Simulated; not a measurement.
# BaFeO3, a composed functional: a self-consistent calculation at fixed positions

Program: an electronic-structure code (development build), plane waves with its own PAW datasets. The cell is a known structure type with other elements put in, at an estimated volume. It was generated, and needn't be a real material.

## Input

Lengths are in Å, energies in eV and positions fractional. Keys for the starting density, mixing and convergence are left out.

```yaml
crystal:
  lattice:
    - [3.995213, 0.0, 0.0]
    - [0.0, 3.995213, 0.0]
    - [0.0, 0.0, 3.995213]
  atoms:
    - { symbol: Ba, position: [0.5, 0.5, 0.5] }
    - { symbol: Fe, position: [0.0, 0.0, 0.0], spin: 4.0 }
    - { symbol: O, position: [0.0, 0.0, 0.5] }
    - { symbol: O, position: [0.5, 0.0, 0.0] }
    - { symbol: O, position: [0.0, 0.5, 0.0] }
kpoints:
  mp_grid: { grid: [5, 5, 5], shift: [0, 0, 0] }
magnetization:
  spin_polarized: true
scf:
  occupations: { method: fermi_dirac, width: 0.0133 }
hamiltonian:
  pseudopotentials: { kind: paw }
  xc:
    exchange: hjs_pbesol
    correlation: pbesol
    exx: { coeff: 0.342, omega: 0.215 }
basis:
  ecutwfc: 420
```

## Result

- Free energy: -12052.8539 eV per cell, -2410.5708 eV per atom (its zero depends on the PAW datasets)
- Energy extrapolated to zero smearing: -12052.8535 eV per cell
- Valence electrons: 44
- k-points at the start of the run: 10
- Spin: collinear
- Total spin moment of the cell: about 4.0 μB

Electrons near each atom are the smooth valence density's integral over a sphere (radii in Å: Ba 1.40, Fe 1.40, O 0.95). The spheres may overlap, only waves up to 11 Å⁻¹ are summed, and the values aren't ionic charges. The spin moments are the program's own, from other spheres that don't overlap.

| Atom | Electrons | Spin moment, μB |
|---|---|---|
| Ba 1 | 7.41 | 0.00 |
| Fe 2 | 15.80 | 3.83 |
| O 3 | 5.67 | -0.04 |
| O 4 | 5.67 | -0.04 |
| O 5 | 5.67 | -0.04 |

Long-wave Fourier components of the smooth valence density, as its integral over the cell times exp(-iG·r), in electrons:

| h k l | d, Å | Re | Im |
|---|---|---|---|
| 0 0 1 | 3.995 | 12.5 | 0.00 |
| 0 1 0 | 3.995 | 12.5 | 0.00 |
| 1 0 0 | 3.995 | 12.5 | 0.00 |
| 0 1 1 | 2.825 | 9.35 | 0.00 |
| 0 1 -1 | 2.825 | 9.35 | 0.00 |
| 1 0 1 | 2.825 | 9.35 | 0.00 |
| 1 0 -1 | 2.825 | 9.35 | 0.00 |
| 1 1 0 | 2.825 | 9.35 | 0.00 |
| 1 -1 0 | 2.825 | 9.35 | 0.00 |
| 1 1 1 | 2.307 | -3.25 | 0.00 |
| 1 1 -1 | 2.307 | -3.25 | 0.00 |
| 1 -1 1 | 2.307 | -3.25 | 0.00 |
| 1 -1 -1 | 2.307 | -3.25 | 0.00 |
| 0 0 2 | 1.998 | 18.2 | 0.00 |

This state isn't known to be the ground state.
